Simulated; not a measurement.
# Ga6Ta10, r2SCAN: a self-consistent calculation at fixed positions

Program: an electronic-structure code (development build), plane waves with its own PAW datasets. The cell is a slab in vacuum. It was generated, and needn't be a real material.

## Input

Lengths are in Å, energies in eV and positions fractional. Keys for the starting density, mixing and convergence are left out.

```yaml
crystal:
  lattice:
    - [7.719498, 0.0, 0.0]
    - [3.506827, -6.529029, 0.0]
    - [0.0, 0.0, 16.834379]
  atoms:
    - { symbol: Ga, position: [0.393411, 0.579113, 0.27796] }
    - { symbol: Ga, position: [0.010918, 0.589528, 0.117762] }
    - { symbol: Ga, position: [0.61611, 0.981648, 0.276378] }
    - { symbol: Ga, position: [0.616769, 0.37241, 0.113306] }
    - { symbol: Ga, position: [0.003708, 0.361166, 0.273976] }
    - { symbol: Ga, position: [0.397115, 0.977598, 0.11754] }
    - { symbol: Ta, position: [0.337891, 0.323907, 0.197308] }
    - { symbol: Ta, position: [0.669991, 0.667844, 0.04259] }
    - { symbol: Ta, position: [0.665307, 0.652216, 0.199276] }
    - { symbol: Ta, position: [0.332978, 0.330808, 0.038149] }
    - { symbol: Ta, position: [0.774429, 0.211694, 0.278006] }
    - { symbol: Ta, position: [0.008551, 0.218934, 0.115338] }
    - { symbol: Ta, position: [0.236367, 0.979147, 0.281993] }
    - { symbol: Ta, position: [0.231126, 0.761654, 0.116409] }
    - { symbol: Ta, position: [0.021649, 0.739306, 0.274221] }
    - { symbol: Ta, position: [0.768404, 0.993478, 0.119734] }
kpoints:
  mp_grid: { grid: [3, 3, 1], shift: [0.5, 0.5, 0.0] }
magnetization:
  spin_polarized: false
scf:
  occupations: { method: fermi_dirac }
  lower_state_search: "off"
hamiltonian:
  pseudopotentials: { kind: paw }
  xc: r2scan
basis:
  ecutwfc: 500
```

## Result

- Free energy: -122170.9715 eV per cell, -7635.6857 eV per atom (its zero depends on the PAW datasets)
- Energy extrapolated to zero smearing: -122170.7102 eV per cell
- Valence electrons: 208
- k-points at the start of the run: 5
- Spin: not polarised

Electrons near each atom are the smooth valence density's integral over a sphere (radii in Å: Ga 1.40, Ta 1.40). The spheres may overlap, only waves up to 11 Å⁻¹ are summed, and the values aren't ionic charges.

| Atom | Electrons |
|---|---|
| Ga 1 | 12.44 |
| Ga 2 | 12.56 |
| Ga 3 | 12.35 |
| Ga 4 | 12.56 |
| Ga 5 | 12.46 |
| Ga 6 | 12.59 |
| Ta 7 | 11.23 |
| Ta 8 | 11.12 |
| Ta 9 | 11.21 |
| Ta 10 | 11.06 |
| Ta 11 | 11.01 |
| Ta 12 | 10.96 |
| Ta 13 | 10.97 |
| Ta 14 | 11.05 |
| Ta 15 | 10.96 |
| Ta 16 | 11.02 |

Long-wave Fourier components of the smooth valence density, as its integral over the cell times exp(-iG·r), in electrons:

| h k l | d, Å | Re | Im |
|---|---|---|---|
| 0 0 1 | 16.834 | 76.5 | -157 |
| 0 0 2 | 8.417 | -58.8 | -73.7 |
| 1 0 0 | 6.801 | -7.65 | -1.70 |
| 0 1 0 | 6.529 | -8.01 | -1.06 |
| 1 1 0 | 6.487 | -6.10 | 0.59 |
| 1 0 1 | 6.306 | -10.6 | 1.49 |
| 1 0 -1 | 6.306 | -8.28 | -1.47 |
| 0 1 1 | 6.087 | -10.4 | 1.45 |
| 0 1 -1 | 6.087 | -9.35 | -2.47 |
| 1 1 1 | 6.053 | -9.58 | 0.18 |
| 1 1 -1 | 6.053 | -10.6 | -0.21 |
| 0 0 3 | 5.612 | -9.22 | 1.37 |
| 1 0 2 | 5.290 | -5.51 | 6.87 |
| 1 0 -2 | 5.290 | -6.96 | -5.89 |

This state isn't known to be the ground state.
